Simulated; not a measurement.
# InAu2Pr, a composed functional: a self-consistent calculation at fixed positions

Program: an electronic-structure code (development build), plane waves with its own PAW datasets. The cell matches entry 1510426 of the Crystallography Open Database, at 1.006 times its volume per atom.

## Input

Lengths are in Å, energies in eV and positions fractional. Keys for the starting density, mixing and convergence are left out.

```yaml
crystal:
  lattice:
    - [0.0, 3.5342, 3.5342]
    - [3.5342, 0.0, 3.5342]
    - [3.5342, 3.5342, 0.0]
  atoms:
    - { symbol: In, position: [0.0, 0.0, 0.0] }
    - { symbol: Au, position: [0.25, 0.25, 0.25] }
    - { symbol: Au, position: [0.75, 0.75, 0.75] }
    - { symbol: Pr, position: [0.5, 0.5, 0.5] }
kpoints:
  mp_grid: { grid: [5, 5, 5], shift: [0.0, 0.0, 0.0] }
magnetization:
  spin_polarized: false
scf:
  occupations: { method: fermi_dirac }
  lower_state_search: "off"
hamiltonian:
  pseudopotentials: { kind: paw }
  xc:
    exchange: { pbe: { weight: 1.0, kappa: 0.9, mu: 0.2181 } }
    correlation: lyp
basis:
  ecutwfc: 420
```

## Result

- Free energy: -38796.9259 eV per cell, -9699.2315 eV per atom (its zero depends on the PAW datasets)
- Energy extrapolated to zero smearing: -38796.7075 eV per cell
- Valence electrons: 64
- k-points at the start of the run: 10
- Spin: not polarised

Electrons near each atom are the smooth valence density's integral over a sphere (radii in Å: In 1.40, Au 1.40, Pr 1.40). The spheres may overlap, only waves up to 11 Å⁻¹ are summed, and the values aren't ionic charges.

| Atom | Electrons |
|---|---|
| In 1 | 11.48 |
| Au 2 | 17.92 |
| Au 3 | 17.92 |
| Pr 4 | 10.48 |

Long-wave Fourier components of the smooth valence density, as the integral over the cell of the density times exp(-iG·r), in electrons:

| h k l | d, Å | Re | Im |
|---|---|---|---|
| 0 0 1 | 4.081 | 1.50 | 0.00 |
| 0 1 0 | 4.081 | 1.50 | 0.00 |
| 1 0 0 | 4.081 | 1.50 | 0.00 |
| 1 1 1 | 4.081 | 1.50 | 0.00 |
| 0 1 1 | 3.534 | -11.2 | 0.00 |
| 1 0 1 | 3.534 | -11.2 | 0.00 |
| 1 1 0 | 3.534 | -11.2 | 0.00 |
| 0 1 -1 | 2.499 | 29.8 | 0.00 |
| 1 0 -1 | 2.499 | 29.8 | 0.00 |
| 1 1 2 | 2.499 | 29.8 | 0.00 |
| 1 2 1 | 2.499 | 29.8 | 0.00 |
| 1 -1 0 | 2.499 | 29.8 | 0.00 |
| 2 1 1 | 2.499 | 29.8 | 0.00 |
| 0 1 2 | 2.131 | 2.28 | 0.00 |

This state isn't known to be the ground state. Spin polarisation was switched off, and a magnetic state may lie much lower.
